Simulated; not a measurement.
# F6Cs2MnK, r2SCAN: a self-consistent calculation at fixed positions

Program: an electronic-structure code (development build), plane waves with its own PAW datasets. The cell is a slab in vacuum. It was generated, and needn't be a real material.

## Input

Lengths are in Å, energies in eV and positions fractional. Keys for the starting density, mixing and convergence are left out.

```yaml
crystal:
  lattice:
    - [6.113242, 0.0, 0.0]
    - [0.00611, 6.12191, 0.0]
    - [0.0, 0.0, 19.9209245]
  atoms:
    - { symbol: F, position: [0.368377, 0.374992, 0.46936771] }
    - { symbol: F, position: [0.889073, 0.882875, 0.42668703] }
    - { symbol: F, position: [0.590133, 0.61662, 0.55660005] }
    - { symbol: F, position: [0.589255, 0.18545, 0.55209083] }
    - { symbol: F, position: [0.184766, 0.205445, 0.56191688] }
    - { symbol: F, position: [0.188603, 0.589841, 0.57331298] }
    - { symbol: Cs, position: [0.409107, 0.904479, 0.44886685] }
    - { symbol: Cs, position: [0.86071, 0.381321, 0.44438021] }
    - { symbol: Mn, position: [0.379536, 0.431967, 0.56025487] }
    - { symbol: K, position: [0.890886, 0.906184, 0.55368669] }
kpoints:
  mp_grid: { grid: [3, 3, 1], shift: [0.5, 0.5, 0.0] }
magnetization:
  spin_polarized: false
scf:
  occupations: { method: methfessel_paxton, width: 0.1429 }
  lower_state_search: "off"
hamiltonian:
  pseudopotentials: { kind: paw }
  xc: r2scan
efield:
  axis: 3
  dipole_correction: true
basis:
  ecutwfc: 500
```

## Result

- Free energy: -21683.3130 eV per cell, -2168.3313 eV per atom (its zero depends on the PAW datasets)
- Energy extrapolated to zero smearing: -21683.3198 eV per cell
- Valence electrons: 84
- k-points at the start of the run: 5
- Spin: not polarised

Electrons near each atom are the smooth valence density's integral over a sphere (radii in Å: F 0.96, Cs 1.40, Mn 1.40, K 1.40). The spheres may overlap, only waves up to 11 Å⁻¹ are summed, and the values aren't ionic charges.

| Atom | Electrons |
|---|---|
| F 1 | 6.76 |
| F 2 | 6.69 |
| F 3 | 6.81 |
| F 4 | 6.74 |
| F 5 | 6.77 |
| F 6 | 6.96 |
| Cs 7 | 6.69 |
| Cs 8 | 6.69 |
| Mn 9 | 17.32 |
| K 10 | 7.87 |

Long-wave Fourier components of the smooth valence density, as its integral over the cell times exp(-iG·r), in electrons:

| h k l | d, Å | Re | Im |
|---|---|---|---|
| 0 0 1 | 19.921 | -77.6 | 8.69 |
| 0 0 2 | 9.960 | 60.0 | -16.1 |
| 0 0 3 | 6.640 | -35.2 | 21.0 |
| 0 1 0 | 6.122 | -10.9 | -6.95 |
| 1 0 0 | 6.113 | -10.7 | -8.58 |
| 0 1 1 | 5.852 | 13.1 | 0.45 |
| 0 1 -1 | 5.852 | 7.38 | 13.4 |
| 1 0 1 | 5.844 | 16.6 | 3.46 |
| 1 0 -1 | 5.844 | 4.42 | 12.5 |
| 0 1 2 | 5.216 | -13.3 | 4.61 |
| 0 1 -2 | 5.216 | -3.16 | -18.1 |
| 1 0 2 | 5.210 | -20.4 | 1.77 |
| 1 0 -2 | 5.210 | 0.55 | -14.5 |
| 0 0 4 | 4.980 | 8.76 | -22.6 |

This state isn't known to be the ground state.
